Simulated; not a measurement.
# Cd4Se6Br2, r2SCAN with spin-orbit coupling: a self-consistent calculation at fixed positions

Program: an electronic-structure code (development build), plane waves with its own PAW datasets. The cell is a known structure type with other elements put in, at an estimated volume. It was generated, and needn't be a real material.

## Input

Lengths are in Å, energies in eV and positions fractional. Keys for the starting density, mixing and convergence are left out.

```yaml
crystal:
  lattice:
    - [4.233293, 4.763175, 0.0]
    - [4.233293, -4.763175, 0.0]
    - [1.412076, 0.0, -7.770128]
  atoms:
    - { symbol: Cd, position: [0.147, 0.853, 0.0] }
    - { symbol: Cd, position: [0.853, 0.147, 0.5] }
    - { symbol: Cd, position: [0.651, 0.357, 0.92] }
    - { symbol: Cd, position: [0.357, 0.651, 0.42] }
    - { symbol: Se, position: [0.168, 0.092, 0.685] }
    - { symbol: Se, position: [0.092, 0.168, 0.185] }
    - { symbol: Se, position: [0.042, 0.458, 0.995] }
    - { symbol: Se, position: [0.458, 0.042, 0.495] }
    - { symbol: Se, position: [0.418, 0.338, 0.21] }
    - { symbol: Se, position: [0.338, 0.418, 0.71] }
    - { symbol: Br, position: [0.623, 0.875, 0.93] }
    - { symbol: Br, position: [0.875, 0.623, 0.43] }
kpoints:
  mp_grid: { grid: [3, 3, 3], shift: [0.5, 0.5, 0.0] }
magnetization:
  noncollinear: true
  spin_orbit: true
scf:
  occupations: { method: fermi_dirac }
hamiltonian:
  pseudopotentials: { kind: paw_fr }
  xc: r2scan
basis:
  ecutwfc: 500
```

## Result

- Free energy: -71468.8197 eV per cell, -5955.7350 eV per atom (its zero depends on the PAW datasets)
- Energy extrapolated to zero smearing: -71468.7404 eV per cell
- Valence electrons: 190
- k-points at the start of the run: 10
- Spin: spinor wavefunctions, with every site's spin moment under 0.01 μB

Electrons near each atom are the smooth valence density's integral over a sphere (radii in Å: Cd 1.40, Se 1.40, Br 1.40). The spheres may overlap, only waves up to 11 Å⁻¹ are summed, and the values aren't ionic charges.

| Atom | Electrons |
|---|---|
| Cd 1 | 18.71 |
| Cd 2 | 18.71 |
| Cd 3 | 18.65 |
| Cd 4 | 18.65 |
| Se 5 | 15.22 |
| Se 6 | 15.22 |
| Se 7 | 15.17 |
| Se 8 | 15.17 |
| Se 9 | 15.16 |
| Se 10 | 15.16 |
| Br 11 | 6.04 |
| Br 12 | 6.04 |

Long-wave Fourier components of the smooth valence density, as its integral over the cell times exp(-iG·r), in electrons:

| h k l | d, Å | Re | Im |
|---|---|---|---|
| 0 1 0 | 6.271 | -1.10 | -38.6 |
| 1 0 0 | 6.271 | -1.10 | -38.6 |
| 0 1 1 | 5.237 | -17.0 | 2.25 |
| 1 0 1 | 5.237 | 17.0 | -2.25 |
| 1 -1 0 | 4.763 | 5.71 | 0.00 |
| 0 1 -1 | 4.587 | -24.8 | -1.12 |
| 1 0 -1 | 4.587 | 24.8 | 1.12 |
| 1 1 0 | 4.165 | 28.2 | -1.47 |
| 1 -1 1 | 4.061 | 9.16 | -34.6 |
| 1 -1 -1 | 4.061 | -9.16 | -34.6 |
| 0 0 2 | 3.885 | 39.0 | 3.91 |
| 0 1 2 | 3.522 | -11.9 | 4.45 |
| 1 0 2 | 3.522 | -11.9 | 4.45 |
| 0 2 0 | 3.135 | 4.08 | 0.32 |

This state isn't known to be the ground state.
